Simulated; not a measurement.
# Lu16Mg15Br, PBE: a self-consistent calculation at fixed positions

Program: an electronic-structure code (development build), plane waves with its own PAW datasets. The cell is a crystal's, with a point defect. It was generated, and needn't be a real material. It carries a charge of -2 e.

## Input

Lengths are in Å, energies in eV and positions fractional. Keys for the starting density, mixing and convergence are left out.

```yaml
crystal:
  lattice:
    - [15.063455, -0.142912, 0.00754]
    - [-0.069571, 7.744079, 3.961625]
    - [0.00377, 0.135394, 7.652463]
  atoms:
    - { symbol: Lu, position: [0.003289, 0.994806, 0.010066] }
    - { symbol: Lu, position: [0.007328, 0.998523, 0.506896] }
    - { symbol: Lu, position: [0.999695, 0.498451, 0.257569] }
    - { symbol: Lu, position: [0.994156, 0.493766, 0.751] }
    - { symbol: Lu, position: [0.25074, 0.986495, 0.998678] }
    - { symbol: Lu, position: [0.251349, 0.981815, 0.515112] }
    - { symbol: Lu, position: [0.240559, 0.514485, 0.234439] }
    - { symbol: Lu, position: [0.251139, 0.50229, 0.719826] }
    - { symbol: Lu, position: [0.492913, 0.011096, 0.98467] }
    - { symbol: Lu, position: [0.503907, 0.975077, 0.516855] }
    - { symbol: Lu, position: [0.509674, 0.510344, 0.244646] }
    - { symbol: Lu, position: [0.499571, 0.503115, 0.756112] }
    - { symbol: Lu, position: [0.746325, 0.012973, 0.98807] }
    - { symbol: Lu, position: [0.745001, 0.985917, 0.489715] }
    - { symbol: Lu, position: [0.757399, 0.478922, 0.250452] }
    - { symbol: Lu, position: [0.750009, 0.514469, 0.745801] }
    - { symbol: Mg, position: [0.119406, 0.23905, 0.133761] }
    - { symbol: Mg, position: [0.126169, 0.254948, 0.601775] }
    - { symbol: Mg, position: [0.131869, 0.755025, 0.3865] }
    - { symbol: Mg, position: [0.128755, 0.746946, 0.867533] }
    - { symbol: Mg, position: [0.374805, 0.262269, 0.113086] }
    - { symbol: Mg, position: [0.375744, 0.256926, 0.604223] }
    - { symbol: Mg, position: [0.378653, 0.755464, 0.369497] }
    - { symbol: Mg, position: [0.373642, 0.752366, 0.878117] }
    - { symbol: Mg, position: [0.621845, 0.252854, 0.124623] }
    - { symbol: Mg, position: [0.622734, 0.245728, 0.634041] }
    - { symbol: Mg, position: [0.617688, 0.760064, 0.35541] }
    - { symbol: Mg, position: [0.617579, 0.755111, 0.867696] }
    - { symbol: Br, position: [0.879388, 0.253571, 0.093924] }
    - { symbol: Mg, position: [0.870186, 0.254155, 0.633452] }
    - { symbol: Mg, position: [0.873804, 0.73562, 0.369842] }
    - { symbol: Mg, position: [0.872545, 0.74085, 0.870171] }
kpoints:
  mp_grid: { grid: [2, 3, 3], shift: [0.5, 0.0, 0.5] }
magnetization:
  spin_polarized: false
scf:
  occupations: { method: fermi_dirac, width: 0.0209 }
  lower_state_search: "off"
hamiltonian:
  pseudopotentials: { kind: paw }
  xc: pbe
total_charge: -2
basis:
  ecutwfc: 420
```

## Result

- Free energy: -267339.7231 eV per cell, -8354.3663 eV per atom (its zero depends on the PAW datasets)
- Energy extrapolated to zero smearing: -267339.6960 eV per cell
- Valence electrons: 559
- k-points at the start of the run: 9
- Spin: not polarised

Electrons near each atom are the smooth valence density's integral over a sphere (radii in Å: Lu 1.40, Mg 1.40, Br 1.40). The spheres may overlap, only waves up to 11 Å⁻¹ are summed, and the values aren't ionic charges.

| Atom | Electrons |
|---|---|
| Lu 1 | 22.75 |
| Lu 2 | 22.77 |
| Lu 3 | 22.77 |
| Lu 4 | 22.77 |
| Lu 5 | 22.77 |
| Lu 6 | 22.79 |
| Lu 7 | 22.78 |
| Lu 8 | 22.76 |
| Lu 9 | 22.78 |
| Lu 10 | 22.79 |
| Lu 11 | 22.77 |
| Lu 12 | 22.78 |
| Lu 13 | 22.76 |
| Lu 14 | 22.75 |
| Lu 15 | 22.76 |
| Lu 16 | 22.78 |
| Mg 17 | 8.94 |
| Mg 18 | 8.96 |
| Mg 19 | 8.99 |
| Mg 20 | 8.98 |
| Mg 21 | 8.89 |
| Mg 22 | 8.92 |
| Mg 23 | 8.97 |
| Mg 24 | 8.98 |
| Mg 25 | 8.96 |
| Mg 26 | 8.94 |
| Mg 27 | 8.97 |
| Mg 28 | 8.99 |
| Br 29 | 6.07 |
| Mg 30 | 8.97 |
| Mg 31 | 8.96 |
| Mg 32 | 8.95 |

Long-wave Fourier components of the smooth valence density, as the integral over the cell of the density times exp(-iG·r), in electrons:

| h k l | d, Å | Re | Im |
|---|---|---|---|
| 1 0 0 | 15.062 | -2.92 | -2.75 |
| 0 1 0 | 7.672 | -1.29 | 13.5 |
| 2 0 0 | 7.531 | 1.18 | -8.51 |
| 0 1 1 | 6.944 | 2.68 | -0.19 |
| 1 -1 0 | 6.889 | -10.8 | -1.53 |
| 1 1 0 | 6.785 | 1.43 | -7.28 |
| 0 0 1 | 6.751 | -4.34 | 8.69 |
| 1 -1 -1 | 6.323 | -0.86 | -7.21 |
| 1 1 1 | 6.289 | 7.29 | -0.88 |
| 1 0 1 | 6.183 | -5.56 | -3.76 |
| 1 0 -1 | 6.138 | -3.66 | 6.30 |
| 2 -1 0 | 5.426 | 2.32 | -3.45 |
| 2 1 0 | 5.324 | -2.91 | -9.27 |
| 2 -1 -1 | 5.123 | -1.50 | 8.81 |

This state isn't known to be the ground state.
